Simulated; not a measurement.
# F6CdPd, PBE: a self-consistent calculation at fixed positions

Program: an electronic-structure code (development build), plane waves with its own PAW datasets. The cell is a slab in vacuum. It was generated, and needn't be a real material.

## Input

Lengths are in Å, energies in eV and positions fractional. Keys for the starting density, mixing and convergence are left out.

```yaml
crystal:
  lattice:
    - [5.068073, 0.0, 0.0]
    - [0.001924, -5.603422, 0.0]
    - [0.0, 0.0, 15.476576]
  atoms:
    - { symbol: F, position: [0.460785, 0.396627, 0.196944] }
    - { symbol: F, position: [0.525448, 0.709812, 0.032551] }
    - { symbol: F, position: [0.0109, 0.536055, 0.114339] }
    - { symbol: F, position: [0.318268, 0.915439, 0.200327] }
    - { symbol: F, position: [0.837032, 0.026686, 0.12521] }
    - { symbol: F, position: [0.324614, 0.18269, 0.048683] }
    - { symbol: Cd, position: [0.671287, 0.389469, 0.087721] }
    - { symbol: Pd, position: [0.12527, 0.86726, 0.065875] }
kpoints:
  mp_grid: { grid: [4, 3, 1], shift: [0.5, 0.5, 0.0] }
magnetization:
  spin_polarized: false
scf:
  occupations: { method: fermi_dirac }
  lower_state_search: "off"
hamiltonian:
  pseudopotentials: { kind: paw }
  xc: pbe
basis:
  ecutwfc: 420
```

## Result

- Free energy: -20068.8365 eV per cell, -2508.6046 eV per atom (its zero depends on the PAW datasets)
- Energy extrapolated to zero smearing: -20068.6809 eV per cell
- Valence electrons: 80
- k-points at the start of the run: 6
- Spin: not polarised

Electrons near each atom are the smooth valence density's integral over a sphere (radii in Å: F 0.96, Cd 1.40, Pd 1.40). The spheres may overlap, only waves up to 11 Å⁻¹ are summed, and the values aren't ionic charges.

| Atom | Electrons |
|---|---|
| F 1 | 6.54 |
| F 2 | 6.63 |
| F 3 | 6.67 |
| F 4 | 6.40 |
| F 5 | 6.62 |
| F 6 | 6.63 |
| Cd 7 | 18.95 |
| Pd 8 | 16.95 |

Long-wave Fourier components of the smooth valence density, as its integral over the cell times exp(-iG·r), in electrons:

| h k l | d, Å | Re | Im |
|---|---|---|---|
| 0 0 1 | 15.477 | 60.6 | -43.6 |
| 0 0 2 | 7.738 | 21.1 | -56.8 |
| 0 1 0 | 5.603 | -1.48 | 0.39 |
| 0 1 1 | 5.269 | -3.29 | 3.05 |
| 0 1 -1 | 5.269 | 0.98 | -0.02 |
| 0 0 3 | 5.159 | -6.09 | -42.5 |
| 1 0 0 | 5.068 | -6.12 | -2.88 |
| 1 0 1 | 4.816 | -3.52 | 3.65 |
| 1 0 -1 | 4.816 | -0.60 | -4.26 |
| 0 1 2 | 4.538 | -2.26 | 7.03 |
| 0 1 -2 | 4.538 | 2.78 | 0.95 |
| 1 0 2 | 4.240 | 5.91 | 1.08 |
| 1 0 -2 | 4.240 | -0.28 | 2.27 |
| 0 0 4 | 3.869 | -12.5 | -25.9 |

This state isn't known to be the ground state.
